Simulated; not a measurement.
# Nb2P2S2, LDA with spin-orbit coupling: a self-consistent calculation at fixed positions

Program: an electronic-structure code (development build), plane waves with its own PAW datasets. The cell is strained, with displaced atoms. It was generated, and needn't be a real material.

## Input

Lengths are in Å, energies in eV and positions fractional. Keys for the starting density, mixing and convergence are left out.

```yaml
crystal:
  lattice:
    - [-0.080043, 0.02195, 4.53692]
    - [3.385205, 0.071596, -0.05824]
    - [1.856324, 5.917869, -2.269986]
  atoms:
    - { symbol: Nb, position: [0.636522, 0.881277, 0.252209], spin: 1, spin_axis: [0.28107, 0.89603, -0.3437] }
    - { symbol: Nb, position: [0.372577, 0.123966, 0.747208], spin: 1, spin_axis: [0.28107, 0.89603, -0.3437] }
    - { symbol: P, position: [0.222391, 0.475716, 0.007566] }
    - { symbol: P, position: [0.770757, 0.484297, 0.013296] }
    - { symbol: S, position: [0.197742, 0.769307, 0.436619] }
    - { symbol: S, position: [0.773819, 0.19678, 0.577231] }
kpoints:
  mp_grid: { grid: [4, 6, 3], shift: [0.0, 0.5, 0.5] }
magnetization:
  noncollinear: true
  spin_orbit: true
scf:
  occupations: { method: cold, width: 0.0737 }
hamiltonian:
  pseudopotentials: { kind: paw_fr }
  xc: lda
basis:
  ecutwfc: 420
```

## Result

- Free energy: -12083.3945 eV per cell, -2013.8991 eV per atom (its zero depends on the PAW datasets)
- Energy extrapolated to zero smearing: -12083.3936 eV per cell
- Valence electrons: 48
- k-points at the start of the run: 72
- Spin: spinor wavefunctions, with every site's spin moment under 0.01 μB

Electrons near each atom are the smooth valence density's integral over a sphere (radii in Å: Nb 1.40, P 1.39, S 1.32). The spheres may overlap, only waves up to 11 Å⁻¹ are summed, and the values aren't ionic charges.

| Atom | Electrons |
|---|---|
| Nb 1 | 11.71 |
| Nb 2 | 11.64 |
| P 3 | 5.08 |
| P 4 | 5.22 |
| S 5 | 5.60 |
| S 6 | 5.57 |

Long-wave Fourier components of the smooth valence density, as its integral over the cell times exp(-iG·r), in electrons:

| h k l | d, Å | Re | Im |
|---|---|---|---|
| 0 0 1 | 5.889 | -1.41 | -0.13 |
| 1 0 0 | 4.247 | -9.62 | 0.56 |
| 1 0 -1 | 4.217 | -10.9 | 0.69 |
| 0 1 1 | 3.287 | 7.17 | -0.35 |
| 0 1 0 | 3.214 | 7.84 | -0.55 |
| 1 0 1 | 2.984 | 7.34 | -0.43 |
| 1 0 -2 | 2.953 | 6.55 | -0.80 |
| 0 0 2 | 2.944 | -6.62 | -0.82 |
| 1 -1 -1 | 2.758 | -8.13 | 0.30 |
| 1 1 0 | 2.666 | -8.09 | 1.31 |
| 0 1 2 | 2.618 | -13.5 | 0.06 |
| 1 -1 -2 | 2.525 | -3.47 | -0.27 |
| 0 1 -1 | 2.510 | -11.8 | -0.60 |
| 1 -1 0 | 2.471 | -3.18 | 0.06 |

This state isn't known to be the ground state.
